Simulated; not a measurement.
# Si2SmAg2, PBE: a self-consistent calculation at fixed positions

Program: an electronic-structure code (development build), plane waves with its own PAW datasets. The cell is strained, with displaced atoms. It was generated, and needn't be a real material.

## Input

Lengths are in Å, energies in eV and positions fractional. Keys for the starting density, mixing and convergence are left out.

```yaml
crystal:
  lattice:
    - [0.03163, 4.251264, -0.051103]
    - [4.291219, 0.03163, -0.061781]
    - [2.240633, 2.206965, -5.512603]
  atoms:
    - { symbol: Si, position: [0.402264, 0.385409, 0.229087] }
    - { symbol: Si, position: [0.603554, 0.593589, 0.763519] }
    - { symbol: Sm, position: [0.946941, 0.996075, 0.999928] }
    - { symbol: Ag, position: [0.763309, 0.172023, 0.534086] }
    - { symbol: Ag, position: [0.249064, 0.755834, 0.501419] }
kpoints:
  mp_grid: { grid: [5, 5, 4], shift: [0.0, 0.0, 0.0] }
magnetization:
  spin_polarized: false
scf:
  occupations: { method: fermi_dirac }
  lower_state_search: "off"
hamiltonian:
  pseudopotentials: { kind: paw }
  xc: pbe
basis:
  ecutwfc: 420
```

## Result

- Free energy: -24694.2226 eV per cell, -4938.8445 eV per atom (its zero depends on the PAW datasets)
- Energy extrapolated to zero smearing: -24693.8110 eV per cell
- Valence electrons: 62
- k-points at the start of the run: 51
- Spin: not polarised

Electrons near each atom are the smooth valence density's integral over a sphere (radii in Å: Si 1.40, Sm 1.40, Ag 1.40). The spheres may overlap, only waves up to 11 Å⁻¹ are summed, and the values aren't ionic charges.

| Atom | Electrons |
|---|---|
| Si 1 | 3.29 |
| Si 2 | 3.48 |
| Sm 3 | 13.64 |
| Ag 4 | 18.29 |
| Ag 5 | 18.26 |

Long-wave Fourier components of the smooth valence density, as the integral over the cell of the density times exp(-iG·r), in electrons:

| h k l | d, Å | Re | Im |
|---|---|---|---|
| 0 0 1 | 5.453 | -19.3 | 3.70 |
| 0 1 1 | 4.031 | 3.43 | -0.54 |
| 1 0 1 | 3.992 | 3.28 | 4.27 |
| 0 1 0 | 3.954 | 15.3 | 1.80 |
| 1 0 0 | 3.929 | 8.37 | 3.57 |
| 1 1 1 | 3.041 | -14.9 | 1.28 |
| 1 -1 0 | 2.998 | -12.9 | 8.76 |
| 0 1 2 | 2.813 | 10.6 | 0.34 |
| 1 0 2 | 2.796 | 14.4 | 1.15 |
| 0 1 -1 | 2.735 | 0.69 | -2.59 |
| 1 0 -1 | 2.731 | 9.51 | 2.64 |
| 0 0 2 | 2.727 | 28.6 | -5.15 |
| 1 1 2 | 2.699 | 30.3 | 1.90 |
| 1 -1 -1 | 2.631 | 29.2 | -1.17 |

This state isn't known to be the ground state. Spin polarisation was switched off, and a magnetic state may lie much lower.
